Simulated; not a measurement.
# IrF6Ba, r2SCAN: a self-consistent calculation at fixed positions

Program: an electronic-structure code (development build), plane waves with its own PAW datasets. The cell is strained, with displaced atoms. It was generated, and needn't be a real material.

## Input

Lengths are in Å, energies in eV and positions fractional. Keys for the starting density, mixing and convergence are left out.

```yaml
crystal:
  lattice:
    - [3.620815, 2.110799, 2.375716]
    - [-3.613671, 2.089002, 2.384004]
    - [-0.015305, -4.194208, 2.374949]
  atoms:
    - { symbol: Ir, position: [0.99134, 0.987348, 0.977647] }
    - { symbol: F, position: [0.211133, 0.33362, 0.926655] }
    - { symbol: F, position: [0.936731, 0.246482, 0.328933] }
    - { symbol: F, position: [0.345429, 0.923713, 0.263347] }
    - { symbol: F, position: [0.755575, 0.657835, 0.041898] }
    - { symbol: F, position: [0.067639, 0.770618, 0.705841] }
    - { symbol: F, position: [0.674184, 0.087878, 0.76713] }
    - { symbol: Ba, position: [0.497628, 0.476964, 0.515954] }
kpoints:
  mp_grid: { grid: [4, 4, 4], shift: [0.0, 0.0, 0.0] }
magnetization:
  spin_polarized: false
scf:
  occupations: { method: fermi_dirac, width: 0.1097 }
  lower_state_search: "off"
hamiltonian:
  pseudopotentials: { kind: paw }
  xc: r2scan
basis:
  ecutwfc: 500
```

## Result

- Free energy: -22774.3352 eV per cell, -2846.7919 eV per atom (its zero depends on the PAW datasets)
- Energy extrapolated to zero smearing: -22774.2091 eV per cell
- Valence electrons: 69
- k-points at the start of the run: 36
- Spin: not polarised

Electrons near each atom are the smooth valence density's integral over a sphere (radii in Å: Ir 1.40, F 0.96, Ba 1.40). The spheres may overlap, only waves up to 11 Å⁻¹ are summed, and the values aren't ionic charges.

| Atom | Electrons |
|---|---|
| Ir 1 | 17.16 |
| F 2 | 6.77 |
| F 3 | 6.74 |
| F 4 | 6.71 |
| F 5 | 6.78 |
| F 6 | 6.96 |
| F 7 | 6.80 |
| Ba 8 | 7.34 |

Long-wave Fourier components of the smooth valence density, as its integral over the cell times exp(-iG·r), in electrons:

| h k l | d, Å | Re | Im |
|---|---|---|---|
| 0 0 1 | 4.716 | 14.2 | 3.97 |
| 1 0 0 | 4.715 | 13.9 | 1.05 |
| 0 1 0 | 4.710 | 12.4 | -0.55 |
| 1 0 -1 | 3.639 | 14.9 | -0.88 |
| 0 1 -1 | 3.620 | 11.1 | 1.45 |
| 1 -1 0 | 3.617 | 10.7 | 0.00 |
| 1 1 0 | 3.106 | 8.32 | 0.15 |
| 0 1 1 | 3.104 | 6.47 | 3.06 |
| 1 0 1 | 3.095 | 9.37 | 4.16 |
| 1 1 -1 | 2.881 | 16.1 | -0.82 |
| 1 -1 -1 | 2.879 | 13.4 | -2.58 |
| 1 -1 1 | 2.862 | 16.6 | 2.66 |
| 1 1 1 | 2.378 | -22.4 | 3.29 |
| 0 0 2 | 2.358 | 0.20 | 6.34 |

This state isn't known to be the ground state.
